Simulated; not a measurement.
# Si4Tm2, PBE: a self-consistent calculation at fixed positions

Program: an electronic-structure code (development build), plane waves with its own PAW datasets. The cell matches entry 1541214 of the Crystallography Open Database, at 0.993 times its volume per atom.

## Input

Lengths are in Å, energies in eV and positions fractional. Keys for the starting density, mixing and convergence are left out.

```yaml
crystal:
  lattice:
    - [7.50307092, 0.0, 0.0]
    - [-1.87576773, 3.24892949, 0.0]
    - [0.0, 0.0, 4.06083759]
  atoms:
    - { symbol: Si, position: [0.16665, 0.6667, 0.5] }
    - { symbol: Si, position: [0.66665, 0.6667, 0.5] }
    - { symbol: Si, position: [0.3333, 0.3333, 0.5] }
    - { symbol: Si, position: [0.8333, 0.3333, 0.5] }
    - { symbol: Tm, position: [0.0, 0.0, 0.0], spin: 2.0 }
    - { symbol: Tm, position: [0.5, 0.0, 0.0], spin: -2.0 }
kpoints:
  mp_grid: { grid: [3, 6, 5], shift: [0.0, 0.0, 0.0] }
magnetization:
  spin_polarized: true
scf:
  occupations: { method: fermi_dirac }
hamiltonian:
  pseudopotentials: { kind: paw }
  xc: pbe
basis:
  ecutwfc: 420
```

## Result

- Free energy: -28368.5020 eV per cell, -4728.0837 eV per atom (its zero depends on the PAW datasets)
- Energy extrapolated to zero smearing: -28368.3052 eV per cell
- Valence electrons: 62
- k-points at the start of the run: 30
- Spin: collinear
- Total spin moment of the cell: about 0.0 μB

Electrons near each atom are the smooth valence density's integral over a sphere (radii in Å: Si 1.40, Tm 1.40). The spheres may overlap, only waves up to 11 Å⁻¹ are summed, and the values aren't ionic charges. The spin moments are the program's own, from other spheres that don't overlap.

| Atom | Electrons | Spin moment, μB |
|---|---|---|
| Si 1 | 4.11 | 0.00 |
| Si 2 | 4.11 | 0.00 |
| Si 3 | 4.11 | 0.00 |
| Si 4 | 4.11 | 0.00 |
| Tm 5 | 21.08 | 1.24 |
| Tm 6 | 21.08 | -1.24 |

Long-wave Fourier components of the smooth valence density, as its integral over the cell times exp(-iG·r), in electrons:

| h k l | d, Å | Re | Im |
|---|---|---|---|
| 0 0 1 | 4.061 | 28.4 | 0.00 |
| 0 1 0 | 3.249 | 30.2 | 0.00 |
| 2 0 0 | 3.249 | 30.2 | 0.00 |
| 2 -1 0 | 3.249 | 30.2 | 0.00 |
| 0 1 1 | 2.537 | 29.4 | 0.00 |
| 0 1 -1 | 2.537 | 29.4 | 0.00 |
| 2 0 1 | 2.537 | 29.4 | 0.00 |
| 2 0 -1 | 2.537 | 29.4 | 0.00 |
| 2 -1 1 | 2.537 | 29.4 | 0.00 |
| 2 -1 -1 | 2.537 | 29.4 | 0.00 |
| 0 0 2 | 2.030 | 23.8 | 0.00 |
| 2 1 0 | 1.876 | 21.3 | 0.00 |
| 2 -2 0 | 1.876 | 21.3 | 0.00 |
| 4 -1 0 | 1.876 | 21.3 | 0.00 |

This state isn't known to be the ground state. An open f shell has many self-consistent states, and a run often ends in a higher one.
